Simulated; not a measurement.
# Hg5P3, PBE: a self-consistent calculation at fixed positions

Program: an electronic-structure code (development build), plane waves with its own PAW datasets. The cell is a slab in vacuum. It was generated, and needn't be a real material.

## Input

Lengths are in Å, energies in eV and positions fractional. Keys for the starting density, mixing and convergence are left out.

```yaml
crystal:
  lattice:
    - [9.682709, 0.0, 0.0]
    - [-1.522284, 5.173987, 0.0]
    - [0.0, 0.0, 17.94086988]
  atoms:
    - { symbol: Hg, position: [0.699609, 0.936485, 0.50006521] }
    - { symbol: Hg, position: [0.184393, 0.163141, 0.44445353] }
    - { symbol: Hg, position: [0.939456, 0.490753, 0.47033021] }
    - { symbol: P, position: [0.500008, 0.697841, 0.54274015] }
    - { symbol: P, position: [0.206746, 0.063972, 0.55554647] }
    - { symbol: P, position: [0.852052, 0.238309, 0.55075473] }
    - { symbol: Hg, position: [0.368578, 0.909422, 0.50152287] }
    - { symbol: Hg, position: [0.519714, 0.479689, 0.44506792] }
kpoints:
  mp_grid: { grid: [2, 4, 1], shift: [0.5, 0.0, 0.0] }
magnetization:
  spin_polarized: false
scf:
  occupations: { method: fermi_dirac }
hamiltonian:
  pseudopotentials: { kind: paw }
  xc: pbe
basis:
  ecutwfc: 420
efield:
  axis: 3
  dipole_correction: true
```

## Result

- Free energy: -71320.9595 eV per cell, -8915.1199 eV per atom (its zero depends on the PAW datasets)
- Energy extrapolated to zero smearing: -71320.8445 eV per cell
- Valence electrons: 115
- k-points at the start of the run: 4
- Spin: not polarised

Electrons near each atom are the smooth valence density's integral over a sphere (radii in Å: Hg 1.40, P 1.39). The spheres may overlap, only waves up to 11 Å⁻¹ are summed, and the values aren't ionic charges.

| Atom | Electrons |
|---|---|
| Hg 1 | 19.19 |
| Hg 2 | 18.82 |
| Hg 3 | 18.84 |
| P 4 | 5.82 |
| P 5 | 5.05 |
| P 6 | 5.65 |
| Hg 7 | 19.16 |
| Hg 8 | 18.80 |

Long-wave Fourier components of the smooth valence density, as its integral over the cell times exp(-iG·r), in electrons:

| h k l | d, Å | Re | Im |
|---|---|---|---|
| 0 0 1 | 17.941 | -110 | -12.3 |
| 1 0 0 | 9.289 | -12.9 | -4.63 |
| 0 0 2 | 8.970 | 94.9 | 22.6 |
| 1 0 1 | 8.249 | 9.08 | 4.20 |
| 1 0 -1 | 8.249 | 15.7 | 3.19 |
| 1 0 2 | 6.453 | -5.16 | -1.76 |
| 1 0 -2 | 6.453 | -16.9 | -0.61 |
| 0 0 3 | 5.980 | -74.4 | -29.6 |
| 1 -1 0 | 5.185 | 2.87 | 3.65 |
| 0 1 0 | 5.174 | 7.18 | -3.63 |
| 1 0 3 | 5.028 | 1.96 | -2.18 |
| 1 0 -3 | 5.028 | 16.3 | -2.16 |
| 1 -1 1 | 4.981 | -4.85 | -12.0 |
| 1 -1 -1 | 4.981 | 2.62 | 4.08 |

This state isn't known to be the ground state.
